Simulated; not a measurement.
# Sr4Pd4Al2, a composed functional: a self-consistent calculation at fixed positions

Program: an electronic-structure code (development build), plane waves with its own PAW datasets. The cell matches entry 1561386 of the Crystallography Open Database, at 1.034 times its volume per atom.

## Input

Lengths are in Å, energies in eV and positions fractional. Keys for the starting density, mixing and convergence are left out.

```yaml
crystal:
  lattice:
    - [-5.266533, 0.0, 3.056253]
    - [5.266533, 0.0, 3.056253]
    - [0.0, 7.879901, 3.056253]
  atoms:
    - { symbol: Sr, position: [0.30638, 0.6416, 0.09872] }
    - { symbol: Sr, position: [0.74032, 0.4051, 0.90128] }
    - { symbol: Sr, position: [0.3916, 0.55638, 0.59872] }
    - { symbol: Sr, position: [0.1551, 0.99032, 0.40128] }
    - { symbol: Pd, position: [0.74642, 0.069, 0.24458] }
    - { symbol: Pd, position: [0.31358, 0.991, 0.75542] }
    - { symbol: Pd, position: [0.819, 0.99642, 0.74458] }
    - { symbol: Pd, position: [0.741, 0.56358, 0.25542] }
    - { symbol: Al, position: [0.0, 0.0, 0.0] }
    - { symbol: Al, position: [0.75, 0.25, 0.5] }
kpoints:
  mp_grid: { grid: [4, 4, 3], shift: [0.5, 0.5, 0.0] }
magnetization:
  spin_polarized: false
scf:
  occupations: { method: fermi_dirac, width: 0.1205 }
  lower_state_search: "off"
hamiltonian:
  pseudopotentials: { kind: paw }
  xc: { exchange: r2scan, correlation: pbesol }
basis:
  ecutwfc: 500
```

## Result

- Free energy: -43314.6286 eV per cell, -4331.4629 eV per atom (its zero depends on the PAW datasets)
- Energy extrapolated to zero smearing: -43314.5094 eV per cell
- Valence electrons: 118
- k-points at the start of the run: 16
- Spin: not polarised

Electrons near each atom are the smooth valence density's integral over a sphere (radii in Å: Sr 1.40, Pd 1.40, Al 1.40). The spheres may overlap, only waves up to 11 Å⁻¹ are summed, and the values aren't ionic charges.

| Atom | Electrons |
|---|---|
| Sr 1 | 8.03 |
| Sr 2 | 8.03 |
| Sr 3 | 8.03 |
| Sr 4 | 8.03 |
| Pd 5 | 17.33 |
| Pd 6 | 17.32 |
| Pd 7 | 17.33 |
| Pd 8 | 17.32 |
| Al 9 | 2.12 |
| Al 10 | 2.12 |

Long-wave Fourier components of the smooth valence density, as its integral over the cell times exp(-iG·r), in electrons:

| h k l | d, Å | Re | Im |
|---|---|---|---|
| 0 1 0 | 5.012 | 22.4 | 3.45 |
| 0 1 1 | 5.012 | -3.45 | 22.3 |
| 1 0 0 | 5.012 | -3.45 | 22.4 |
| 1 0 1 | 5.012 | 22.3 | 3.45 |
| 1 -1 -1 | 4.379 | -8.89 | 0.00 |
| 1 -1 1 | 4.379 | -8.89 | 0.00 |
| 0 0 2 | 3.940 | -45.4 | 0.00 |
| 1 0 -1 | 3.726 | -20.4 | 7.25 |
| 1 0 2 | 3.726 | -7.25 | -20.4 |
| 0 1 2 | 3.726 | -20.4 | 7.25 |
| 0 1 -1 | 3.726 | -7.25 | -20.4 |
| 1 -1 -2 | 3.155 | -18.9 | 0.01 |
| 1 -1 2 | 3.155 | 18.9 | 0.01 |
| 2 -1 0 | 2.989 | -7.38 | 7.69 |

This state isn't known to be the ground state.
